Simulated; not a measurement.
# Os2B2La, PBE: a self-consistent calculation at fixed positions

Program: an electronic-structure code (development build), plane waves with its own PAW datasets. The cell is a known structure type with other elements put in, then strained and with its atoms displaced. It was generated, and needn't be a real material.

## Input

Lengths are in Å, energies in eV and positions fractional. Keys for the starting density, mixing and convergence are left out.

```yaml
crystal:
  lattice:
    - [-0.006958, 3.977812, 0.02451]
    - [3.908188, -0.006958, -0.00293]
    - [1.954125, 1.956067, -4.772101]
  atoms:
    - { symbol: Os, position: [0.76241, 0.256534, 0.480828] }
    - { symbol: Os, position: [0.243708, 0.764173, 0.506895] }
    - { symbol: B, position: [0.386165, 0.368551, 0.24921] }
    - { symbol: B, position: [0.592578, 0.622247, 0.762281] }
    - { symbol: La, position: [0.010493, 0.017015, 0.988198] }
kpoints:
  mp_grid: { grid: [5, 5, 4], shift: [0.5, 0.5, 0.0] }
magnetization:
  spin_polarized: false
scf:
  occupations: { method: fermi_dirac }
  lower_state_search: "off"
hamiltonian:
  pseudopotentials: { kind: paw }
  xc: pbe
basis:
  ecutwfc: 420
```

## Result

- Free energy: -29331.5544 eV per cell, -5866.3109 eV per atom (its zero depends on the PAW datasets)
- Energy extrapolated to zero smearing: -29331.4910 eV per cell
- Valence electrons: 49
- k-points at the start of the run: 51
- Spin: not polarised

Electrons near each atom are the smooth valence density's integral over a sphere (radii in Å: Os 1.40, B 1.15, La 1.40). The spheres may overlap, only waves up to 11 Å⁻¹ are summed, and the values aren't ionic charges.

| Atom | Electrons |
|---|---|
| Os 1 | 15.02 |
| Os 2 | 15.04 |
| B 3 | 2.82 |
| B 4 | 2.72 |
| La 5 | 8.38 |

Long-wave Fourier components of the smooth valence density, as its integral over the cell times exp(-iG·r), in electrons:

| h k l | d, Å | Re | Im |
|---|---|---|---|
| 0 0 1 | 4.783 | -17.9 | -0.45 |
| 1 0 0 | 3.689 | 3.91 | -0.58 |
| 1 0 1 | 3.657 | 3.71 | -0.01 |
| 0 1 1 | 3.620 | 0.45 | -0.10 |
| 0 1 0 | 3.616 | 3.38 | -0.68 |
| 1 -1 0 | 2.793 | -10.8 | -0.54 |
| 1 1 1 | 2.783 | -10.8 | 0.58 |
| 1 0 -1 | 2.503 | 1.77 | -0.16 |
| 1 0 2 | 2.473 | 2.55 | 0.13 |
| 0 1 2 | 2.472 | 6.56 | 0.10 |
| 0 1 -1 | 2.469 | 4.71 | -0.49 |
| 1 -1 -1 | 2.422 | 16.6 | 0.06 |
| 1 1 0 | 2.413 | 16.5 | -1.57 |
| 1 -1 1 | 2.401 | 16.0 | 1.43 |

This state isn't known to be the ground state.
